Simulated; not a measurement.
# Mo2Co2Sn8, r2SCAN with spin-orbit coupling: a self-consistent calculation at fixed positions

Program: an electronic-structure code (development build), plane waves with its own PAW datasets. The cell is a known structure type with other elements put in, at an estimated volume. It was generated, and needn't be a real material.

## Input

Lengths are in Å, energies in eV and positions fractional. Keys for the starting density, mixing and convergence are left out.

```yaml
crystal:
  lattice:
    - [6.177151, 0.0, 0.0]
    - [0.0, 7.537774, 0.0]
    - [-0.059255, 0.0, 6.516379]
  atoms:
    - { symbol: Mo, position: [0.0, 0.185, 0.25] }
    - { symbol: Mo, position: [0.0, 0.815, 0.75] }
    - { symbol: Co, position: [0.5, 0.67338, 0.25] }
    - { symbol: Co, position: [0.5, 0.32662, 0.75] }
    - { symbol: Sn, position: [0.2179, 0.8928, 0.0646] }
    - { symbol: Sn, position: [0.7821, 0.8928, 0.4354] }
    - { symbol: Sn, position: [0.7821, 0.1072, 0.9354] }
    - { symbol: Sn, position: [0.2179, 0.1072, 0.5646] }
    - { symbol: Sn, position: [0.2551, 0.3772, 0.1021] }
    - { symbol: Sn, position: [0.7449, 0.3772, 0.3979] }
    - { symbol: Sn, position: [0.7449, 0.6228, 0.8979] }
    - { symbol: Sn, position: [0.2551, 0.6228, 0.6021] }
kpoints:
  mp_grid: { grid: [3, 3, 3], shift: [0.5, 0.5, 0.5] }
magnetization:
  noncollinear: true
  spin_orbit: true
scf:
  occupations: { method: methfessel_paxton, width: 0.1224 }
hamiltonian:
  pseudopotentials: { kind: paw_fr }
  xc: r2scan
basis:
  ecutwfc: 500
```

## Result

- Free energy: -68400.6385 eV per cell, -5700.0532 eV per atom (its zero depends on the PAW datasets)
- Energy extrapolated to zero smearing: -68400.6394 eV per cell
- Valence electrons: 174
- k-points at the start of the run: 10
- Spin: spinor wavefunctions, with every site's spin moment under 0.01 μB

Electrons near each atom are the smooth valence density's integral over a sphere (radii in Å: Mo 1.40, Co 1.39, Sn 1.40). The spheres may overlap, only waves up to 11 Å⁻¹ are summed, and the values aren't ionic charges.

| Atom | Electrons |
|---|---|
| Mo 1 | 13.28 |
| Mo 2 | 13.28 |
| Co 3 | 16.40 |
| Co 4 | 16.40 |
| Sn 5 | 12.29 |
| Sn 6 | 12.29 |
| Sn 7 | 12.29 |
| Sn 8 | 12.29 |
| Sn 9 | 12.33 |
| Sn 10 | 12.33 |
| Sn 11 | 12.33 |
| Sn 12 | 12.33 |

Long-wave Fourier components of the smooth valence density, as its integral over the cell times exp(-iG·r), in electrons:

| h k l | d, Å | Re | Im |
|---|---|---|---|
| 0 1 0 | 7.538 | -1.65 | 0.00 |
| 1 0 0 | 6.177 | 0.75 | 0.00 |
| 0 1 1 | 4.930 | -1.31 | 0.00 |
| 0 1 -1 | 4.930 | 1.31 | 0.00 |
| 1 1 0 | 4.778 | 30.4 | 0.00 |
| 1 -1 0 | 4.778 | 30.4 | 0.00 |
| 1 1 -1 | 3.866 | 40.7 | 0.00 |
| 1 -1 -1 | 3.866 | -40.7 | 0.00 |
| 1 1 1 | 3.840 | -40.2 | 0.00 |
| 1 -1 1 | 3.840 | 40.2 | 0.00 |
| 0 2 0 | 3.769 | -19.6 | 0.00 |
| 0 2 1 | 3.263 | 0.28 | 0.00 |
| 0 2 -1 | 3.263 | -0.28 | 0.00 |
| 0 0 2 | 3.258 | -9.61 | 0.00 |

A later search on this cell and these settings reached a lower state, so the state above isn't the ground state.
